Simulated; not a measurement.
# SnTl2Cl6, revPBE: a self-consistent calculation at fixed positions

Program: an electronic-structure code (development build), plane waves with its own PAW datasets. The cell is disordered. It was generated, and needn't be a real material.

## Input

Lengths are in Å, energies in eV and positions fractional. Keys for the starting density, mixing and convergence are left out.

```yaml
crystal:
  lattice:
    - [6.412335, -0.629221, -0.47666]
    - [0.335906, 5.448976, -2.111657]
    - [1.165532, 4.959115, 5.221818]
  atoms:
    - { symbol: Sn, position: [0.413196, 0.114016, 0.759988] }
    - { symbol: Tl, position: [0.263769, 0.112934, 0.195779] }
    - { symbol: Tl, position: [0.625348, 0.778618, 0.52508] }
    - { symbol: Cl, position: [0.061358, 0.898308, 0.608181] }
    - { symbol: Cl, position: [0.292614, 0.529552, 0.363483] }
    - { symbol: Cl, position: [0.045071, 0.616334, 0.011586] }
    - { symbol: Cl, position: [0.991023, 0.389032, 0.68208] }
    - { symbol: Cl, position: [0.726599, 0.350838, 0.387562] }
    - { symbol: Cl, position: [0.726632, 0.227595, 0.027528] }
kpoints:
  mp_grid: { grid: [3, 4, 3], shift: [0.5, 0.5, 0.0] }
magnetization:
  spin_polarized: false
scf:
  occupations: { method: fermi_dirac }
  lower_state_search: "off"
hamiltonian:
  pseudopotentials: { kind: paw }
  xc: revpbe
basis:
  ecutwfc: 420
```

## Result

- Free energy: -35435.0962 eV per cell, -3937.2329 eV per atom (its zero depends on the PAW datasets)
- Energy extrapolated to zero smearing: -35434.9693 eV per cell
- Valence electrons: 82
- k-points at the start of the run: 18
- Spin: not polarised

Electrons near each atom are the smooth valence density's integral over a sphere (radii in Å: Sn 1.40, Tl 1.40, Cl 1.28). The spheres may overlap, only waves up to 11 Å⁻¹ are summed, and the values aren't ionic charges.

| Atom | Electrons |
|---|---|
| Sn 1 | 11.80 |
| Tl 2 | 11.12 |
| Tl 3 | 11.12 |
| Cl 4 | 6.12 |
| Cl 5 | 6.11 |
| Cl 6 | 6.07 |
| Cl 7 | 6.04 |
| Cl 8 | 6.09 |
| Cl 9 | 6.08 |

Long-wave Fourier components of the smooth valence density, as its integral over the cell times exp(-iG·r), in electrons:

| h k l | d, Å | Re | Im |
|---|---|---|---|
| 0 0 1 | 6.729 | -10.3 | 2.52 |
| 1 0 0 | 6.454 | -4.66 | -6.81 |
| 0 1 0 | 5.404 | 5.91 | -9.62 |
| 0 1 1 | 5.331 | 0.12 | -5.77 |
| 1 0 1 | 4.768 | 2.43 | -5.81 |
| 1 0 -1 | 4.555 | 8.91 | -5.67 |
| 1 -1 0 | 4.193 | -6.58 | -11.5 |
| 1 1 1 | 4.135 | -2.57 | -2.28 |
| 1 1 0 | 4.095 | -13.7 | -4.03 |
| 1 -1 -1 | 4.085 | -13.2 | -4.98 |
| 0 1 -1 | 3.593 | 3.33 | -15.7 |
| 0 1 2 | 3.529 | -7.64 | 7.16 |
| 0 0 2 | 3.365 | -1.01 | -7.21 |
| 2 0 0 | 3.227 | -4.32 | -3.28 |

This state isn't known to be the ground state.
